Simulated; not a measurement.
# NiS4Cu2Ge, PBEsol with spin-orbit coupling: a self-consistent calculation at fixed positions

Program: an electronic-structure code (development build), plane waves with its own PAW datasets. The cell is a known structure type with other elements put in, at an estimated volume. It was generated, and needn't be a real material.

## Input

Lengths are in Å, energies in eV and positions fractional. Keys for the starting density, mixing and convergence are left out.

```yaml
crystal:
  lattice:
    - [0.0, 5.24348604, 0.0]
    - [5.24348604, 0.0, 0.0]
    - [2.62174253, 2.62174253, -5.18382946]
  atoms:
    - { symbol: Ni, position: [0.0, 0.0, 0.0], spin: 2, spin_axis: [0.34496, 0.10623, 0.93259] }
    - { symbol: S, position: [0.387, 0.387, 0.736] }
    - { symbol: S, position: [0.613, 0.123, 0.264] }
    - { symbol: S, position: [0.877, 0.877, 0.736] }
    - { symbol: S, position: [0.123, 0.613, 0.264] }
    - { symbol: Cu, position: [0.75, 0.25, 0.5], spin: 1, spin_axis: [0.34496, 0.10623, 0.93259] }
    - { symbol: Cu, position: [0.25, 0.75, 0.5], spin: 1, spin_axis: [0.34496, 0.10623, 0.93259] }
    - { symbol: Ge, position: [0.5, 0.5, 0.0] }
kpoints:
  mp_grid: { grid: [4, 4, 4], shift: [0.0, 0.0, 0.0] }
magnetization:
  noncollinear: true
  spin_orbit: true
scf:
  occupations: { method: fermi_dirac, width: 0.0194 }
hamiltonian:
  pseudopotentials: { kind: paw_fr }
  xc: pbesol
basis:
  ecutwfc: 420
```

## Result

- Free energy: -26779.2172 eV per cell, -3347.4022 eV per atom (its zero depends on the PAW datasets)
- Energy extrapolated to zero smearing: -26779.2142 eV per cell
- Valence electrons: 94
- k-points at the start of the run: 64
- Spin: spinor wavefunctions
- Total spin moment of the cell: about (0.0, 0.0, 1.5) μB

Electrons near each atom are the smooth valence density's integral over a sphere (radii in Å: Ni 1.38, S 1.32, Cu 1.40, Ge 1.40). The spheres may overlap, only waves up to 11 Å⁻¹ are summed, and the values aren't ionic charges. The spin moments are the program's own, under a smooth weight round each atom that overlaps its neighbours', so an atom can show some of a neighbour's spin and they needn't add up to the total.

| Atom | Electrons | Spin moment (x, y, z), μB |
|---|---|---|
| Ni 1 | 17.61 | 0.00, 0.00, 0.88 |
| S 2 | 5.49 | 0.00, 0.00, 0.08 |
| S 3 | 5.49 | 0.00, 0.00, 0.08 |
| S 4 | 5.49 | 0.00, 0.00, 0.08 |
| S 5 | 5.49 | 0.00, 0.00, 0.08 |
| Cu 6 | 19.09 | 0.00, 0.00, 0.10 |
| Cu 7 | 19.09 | 0.00, 0.00, 0.10 |
| Ge 8 | 13.28 | 0.00, 0.00, 0.01 |

Long-wave Fourier components of the smooth valence density, as the integral over the cell of the density times exp(-iG·r), in electrons:

| h k l | d, Å | Re | Im |
|---|---|---|---|
| 0 0 1 | 5.184 | -7.78 | 0.00 |
| 0 1 0 | 4.679 | 3.87 | 0.00 |
| 1 0 0 | 4.679 | 3.87 | 0.00 |
| 0 1 1 | 4.679 | 3.87 | 0.00 |
| 1 0 1 | 4.679 | 3.87 | 0.00 |
| 1 -1 0 | 3.708 | -6.20 | 0.00 |
| 1 1 1 | 3.708 | -6.20 | 0.00 |
| 1 1 0 | 3.016 | 52.3 | 10.4 |
| 1 -1 1 | 3.016 | 52.3 | 10.4 |
| 1 -1 -1 | 3.016 | 52.3 | -10.4 |
| 1 1 2 | 3.016 | 52.3 | -10.4 |
| 0 1 -1 | 2.885 | 4.24 | 0.00 |
| 1 0 -1 | 2.885 | 4.24 | 0.00 |
| 0 1 2 | 2.885 | 4.24 | 0.00 |

This state isn't known to be the ground state.
